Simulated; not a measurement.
# RbLuO2, LDA: a self-consistent calculation at fixed positions

Program: an electronic-structure code (development build), plane waves with its own PAW datasets. The cell matches entry 1528053 of the Crystallography Open Database, at 0.987 times its volume per atom.

## Input

Lengths are in Å, energies in eV and positions fractional. Keys for the starting density, mixing and convergence are left out.

```yaml
crystal:
  lattice:
    - [1.6923945, 0.97710894, 6.3547721]
    - [-1.6923945, 0.97710894, 6.3547721]
    - [0.0, -1.95420793, 6.3547721]
  atoms:
    - { symbol: Rb, position: [0.0, 0.0, 0.0] }
    - { symbol: Lu, position: [0.5, 0.5, 0.5] }
    - { symbol: O, position: [0.223, 0.223, 0.223] }
    - { symbol: O, position: [0.777, 0.777, 0.777] }
kpoints:
  mp_grid: { grid: [6, 6, 6], shift: [0.5, 0.5, 0.5] }
magnetization:
  spin_polarized: false
scf:
  occupations: { method: cold, width: 0.0418 }
  lower_state_search: "off"
hamiltonian:
  pseudopotentials: { kind: paw }
  xc: lda
basis:
  ecutwfc: 420
```

## Result

- Free energy: -18780.5052 eV per cell, -4695.1263 eV per atom (its zero depends on the PAW datasets)
- Energy extrapolated to zero smearing: -18780.5052 eV per cell
- Valence electrons: 46
- k-points at the start of the run: 28
- Spin: not polarised

Electrons near each atom are the smooth valence density's integral over a sphere (radii in Å: Rb 1.40, Lu 1.40, O 0.95). The spheres may overlap, only waves up to 11 Å⁻¹ are summed, and the values aren't ionic charges.

| Atom | Electrons |
|---|---|
| Rb 1 | 7.53 |
| Lu 2 | 23.23 |
| O 3 | 5.68 |
| O 4 | 5.68 |

Long-wave Fourier components of the smooth valence density, as its integral over the cell times exp(-iG·r), in electrons:

| h k l | d, Å | Re | Im |
|---|---|---|---|
| 1 1 1 | 6.355 | -20.9 | 0.00 |
| 2 2 2 | 3.177 | 17.2 | 0.00 |
| 1 0 0 | 2.897 | -11.4 | 0.00 |
| 0 1 0 | 2.897 | -11.4 | 0.00 |
| 0 0 1 | 2.897 | -11.4 | 0.00 |
| 0 1 1 | 2.802 | 12.1 | 0.00 |
| 1 0 1 | 2.802 | 12.1 | 0.00 |
| 1 1 0 | 2.802 | 12.1 | 0.00 |
| 1 2 1 | 2.497 | 24.6 | 0.00 |
| 2 1 1 | 2.497 | 24.6 | 0.00 |
| 1 1 2 | 2.497 | 24.6 | 0.00 |
| 2 2 1 | 2.324 | -6.33 | 0.00 |
| 1 2 2 | 2.324 | -6.33 | 0.00 |
| 2 1 2 | 2.324 | -6.33 | 0.00 |

This state isn't known to be the ground state.
